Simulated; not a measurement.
# B5W2, r2SCAN: a self-consistent calculation at fixed positions

Program: an electronic-structure code (development build), plane waves with its own PAW datasets. The cell matches entry 1511558 of the Crystallography Open Database, at 1.006 times its volume per atom.

## Input

Lengths are in Å, energies in eV and positions fractional. Keys for the starting density, mixing and convergence are left out.

```yaml
crystal:
  lattice:
    - [1.50860053, 0.87099009, 6.99103825]
    - [-1.50860053, 0.87099009, 6.99103825]
    - [0.0, -1.74198018, 6.99103825]
  atoms:
    - { symbol: B, position: [0.186, 0.186, 0.186] }
    - { symbol: B, position: [0.814, 0.814, 0.814] }
    - { symbol: B, position: [0.333, 0.333, 0.333] }
    - { symbol: B, position: [0.667, 0.667, 0.667] }
    - { symbol: B, position: [0.5, 0.5, 0.5] }
    - { symbol: W, position: [0.075, 0.075, 0.075] }
    - { symbol: W, position: [0.925, 0.925, 0.925] }
kpoints:
  mp_grid: { grid: [7, 7, 7], shift: [0.0, 0.0, 0.0] }
magnetization:
  spin_polarized: false
scf:
  occupations: { method: fermi_dirac, width: 0.1341 }
  lower_state_search: "off"
hamiltonian:
  pseudopotentials: { kind: paw }
  xc: r2scan
basis:
  ecutwfc: 500
```

## Result

- Free energy: -21575.1743 eV per cell, -3082.1678 eV per atom (its zero depends on the PAW datasets)
- Energy extrapolated to zero smearing: -21575.1256 eV per cell
- Valence electrons: 43
- k-points at the start of the run: 44
- Spin: not polarised

Electrons near each atom are the smooth valence density's integral over a sphere (radii in Å: B 1.15, W 1.40). The spheres may overlap, only waves up to 11 Å⁻¹ are summed, and the values aren't ionic charges.

| Atom | Electrons |
|---|---|
| B 1 | 3.77 |
| B 2 | 3.77 |
| B 3 | 3.70 |
| B 4 | 3.70 |
| B 5 | 3.72 |
| W 6 | 13.04 |
| W 7 | 13.04 |

Long-wave Fourier components of the smooth valence density, as its integral over the cell times exp(-iG·r), in electrons:

| h k l | d, Å | Re | Im |
|---|---|---|---|
| 1 1 1 | 6.991 | 1.63 | 0.00 |
| 2 2 2 | 3.495 | -8.80 | 0.00 |
| 0 0 1 | 2.593 | 9.59 | 0.00 |
| 1 0 0 | 2.593 | 9.59 | 0.00 |
| 0 1 0 | 2.593 | 9.59 | 0.00 |
| 0 1 1 | 2.535 | 5.44 | 0.00 |
| 1 0 1 | 2.535 | 5.44 | 0.00 |
| 1 1 0 | 2.535 | 5.44 | 0.00 |
| 1 1 2 | 2.339 | -3.31 | 0.00 |
| 2 1 1 | 2.339 | -3.31 | 0.00 |
| 1 2 1 | 2.339 | -3.31 | 0.00 |
| 3 3 3 | 2.330 | -4.61 | 0.00 |
| 2 1 2 | 2.218 | -6.91 | 0.00 |
| 1 2 2 | 2.218 | -6.91 | 0.00 |

This state isn't known to be the ground state.
